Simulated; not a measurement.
# Ge5Pd6Yb3, r2SCAN: a self-consistent calculation at fixed positions

Program: an electronic-structure code (development build), plane waves with its own PAW datasets. The cell is a known structure type with other elements put in, at an estimated volume. It was generated, and needn't be a real material.

## Input

Lengths are in Å, energies in eV and positions fractional. Keys for the starting density, mixing and convergence are left out.

```yaml
crystal:
  lattice:
    - [-2.126029, 4.789775, 6.247553]
    - [4.252057, 0.0, 0.0]
    - [2.126029, 4.789775, -6.247553]
  atoms:
    - { symbol: Ge, position: [0.67812, 0.33069, 0.01674] }
    - { symbol: Ge, position: [0.98326, 0.33069, 0.32188] }
    - { symbol: Ge, position: [0.32188, 0.66931, 0.98326] }
    - { symbol: Ge, position: [0.01674, 0.66931, 0.67812] }
    - { symbol: Pd, position: [0.69303, 0.5, 0.69303] }
    - { symbol: Pd, position: [0.30697, 0.5, 0.30697] }
    - { symbol: Yb, position: [0.30821, 0.30821, 0.69179] }
    - { symbol: Yb, position: [0.69179, 0.69179, 0.30821] }
    - { symbol: Ge, position: [0.5, 0.0, 0.5] }
    - { symbol: Pd, position: [0.40492, 0.1217, 0.16152] }
    - { symbol: Pd, position: [0.83848, 0.1217, 0.59508] }
    - { symbol: Pd, position: [0.59508, 0.8783, 0.83848] }
    - { symbol: Pd, position: [0.16152, 0.8783, 0.40492] }
    - { symbol: Yb, position: [0.0, 0.0, 0.0] }
kpoints:
  mp_grid: { grid: [3, 5, 3], shift: [0.0, 0.0, 0.0] }
magnetization:
  spin_polarized: false
scf:
  occupations: { method: gaussian, width: 0.0203 }
  lower_state_search: standard
hamiltonian:
  pseudopotentials: { kind: paw }
  xc: r2scan
basis:
  ecutwfc: 500
```

## Result

- Free energy: -104856.1662 eV per cell, -7489.7262 eV per atom (its zero depends on the PAW datasets)
- Energy extrapolated to zero smearing: -104856.1658 eV per cell
- Valence electrons: 250
- k-points at the start of the run: 16
- Spin: not polarised

Electrons near each atom are the smooth valence density's integral over a sphere (radii in Å: Ge 1.40, Pd 1.40, Yb 1.40). The spheres may overlap, only waves up to 11 Å⁻¹ are summed, and the values aren't ionic charges.

| Atom | Electrons |
|---|---|
| Ge 1 | 13.03 |
| Ge 2 | 13.03 |
| Ge 3 | 13.03 |
| Ge 4 | 13.03 |
| Pd 5 | 17.55 |
| Pd 6 | 17.55 |
| Yb 7 | 22.08 |
| Yb 8 | 22.08 |
| Ge 9 | 13.11 |
| Pd 10 | 17.57 |
| Pd 11 | 17.57 |
| Pd 12 | 17.57 |
| Pd 13 | 17.57 |
| Yb 14 | 21.94 |

Long-wave Fourier components of the smooth valence density, as its integral over the cell times exp(-iG·r), in electrons:

| h k l | d, Å | Re | Im |
|---|---|---|---|
| 0 0 1 | 7.602 | -13.9 | 0.00 |
| 1 0 0 | 7.602 | -13.9 | 0.00 |
| 1 0 -1 | 6.248 | 10.4 | 0.00 |
| 1 0 1 | 4.790 | -21.5 | 0.00 |
| 1 -1 -1 | 4.025 | 7.33 | 0.00 |
| 0 1 0 | 4.025 | 7.32 | 0.00 |
| 0 1 1 | 3.886 | 18.0 | 0.00 |
| 1 -1 0 | 3.886 | 18.0 | 0.00 |
| 1 0 -2 | 3.820 | 13.5 | 0.00 |
| 2 0 -1 | 3.820 | 13.5 | 0.00 |
| 0 0 2 | 3.801 | -13.1 | 0.00 |
| 2 0 0 | 3.801 | -13.1 | 0.00 |
| 1 -1 -2 | 3.300 | 2.19 | 0.00 |
| 2 -1 -1 | 3.300 | 2.19 | 0.00 |

This state isn't known to be the ground state.
